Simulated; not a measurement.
# O8B4Ni2, r2SCAN: a self-consistent calculation at fixed positions

Program: an electronic-structure code (development build), plane waves with its own PAW datasets. The cell is strained, with displaced atoms. It was generated, and needn't be a real material.

## Input

Lengths are in Å, energies in eV and positions fractional. Keys for the starting density, mixing and convergence are left out.

```yaml
crystal:
  lattice:
    - [4.76719, 2.803197, -0.082861]
    - [4.672589, -2.644822, 0.061333]
    - [1.429468, 0.133593, -4.199073]
  atoms:
    - { symbol: O, position: [0.490741, 0.813057, 0.994846] }
    - { symbol: O, position: [0.237233, 0.464663, 0.471892] }
    - { symbol: O, position: [0.490767, 0.215248, 0.014799] }
    - { symbol: O, position: [0.821004, 0.475088, 0.504161] }
    - { symbol: B, position: [0.917172, 0.698741, 0.364314] }
    - { symbol: B, position: [0.297982, 0.088639, 0.120887] }
    - { symbol: B, position: [0.073316, 0.331286, 0.587434] }
    - { symbol: B, position: [0.688721, 0.888566, 0.865006] }
    - { symbol: Ni, position: [0.342754, 0.660313, 0.76631] }
    - { symbol: Ni, position: [0.631608, 0.353378, 0.290919] }
    - { symbol: O, position: [0.958747, 0.78731, 0.996973] }
    - { symbol: O, position: [0.219499, 0.035771, 0.438231] }
    - { symbol: O, position: [0.013395, 0.244635, 0.030335] }
    - { symbol: O, position: [0.812205, 0.937967, 0.516781] }
kpoints:
  mp_grid: { grid: [4, 4, 4], shift: [0.5, 0.5, 0.5] }
magnetization:
  spin_polarized: false
scf:
  occupations: { method: fermi_dirac, width: 0.0119 }
  lower_state_search: "off"
hamiltonian:
  pseudopotentials: { kind: paw }
  xc: r2scan
basis:
  ecutwfc: 500
```

## Result

- Free energy: -16866.3051 eV per cell, -1204.7361 eV per atom (its zero depends on the PAW datasets)
- Energy extrapolated to zero smearing: -16866.3014 eV per cell
- Valence electrons: 96
- k-points at the start of the run: 32
- Spin: not polarised

Electrons near each atom are the smooth valence density's integral over a sphere (radii in Å: O 0.95, B 1.15, Ni 1.38). The spheres may overlap, only waves up to 11 Å⁻¹ are summed, and the values aren't ionic charges.

| Atom | Electrons |
|---|---|
| O 1 | 6.18 |
| O 2 | 6.02 |
| O 3 | 5.90 |
| O 4 | 6.11 |
| B 5 | 4.73 |
| B 6 | 5.73 |
| B 7 | 5.29 |
| B 8 | 5.07 |
| Ni 9 | 17.67 |
| Ni 10 | 17.94 |
| O 11 | 5.90 |
| O 12 | 6.05 |
| O 13 | 5.83 |
| O 14 | 6.03 |

Long-wave Fourier components of the smooth valence density, as its integral over the cell times exp(-iG·r), in electrons:

| h k l | d, Å | Re | Im |
|---|---|---|---|
| 1 0 0 | 4.678 | -11.4 | -2.10 |
| 0 1 0 | 4.614 | -11.8 | -0.56 |
| 1 1 0 | 4.464 | 18.1 | 1.07 |
| 0 0 1 | 4.191 | -2.11 | -3.29 |
| 1 1 1 | 3.713 | -2.80 | 0.26 |
| 1 0 1 | 3.519 | 11.5 | -2.83 |
| 0 1 1 | 3.311 | -16.3 | 4.90 |
| 0 1 -1 | 2.929 | 30.9 | 4.62 |
| 1 0 -1 | 2.834 | -21.6 | -3.55 |
| 1 -1 0 | 2.720 | -4.05 | -0.98 |
| 1 1 -1 | 2.657 | -1.91 | -1.32 |
| 2 1 0 | 2.628 | -19.1 | -2.30 |
| 2 1 1 | 2.624 | 22.9 | 0.07 |
| 1 2 0 | 2.594 | -16.6 | 0.26 |

This state isn't known to be the ground state.
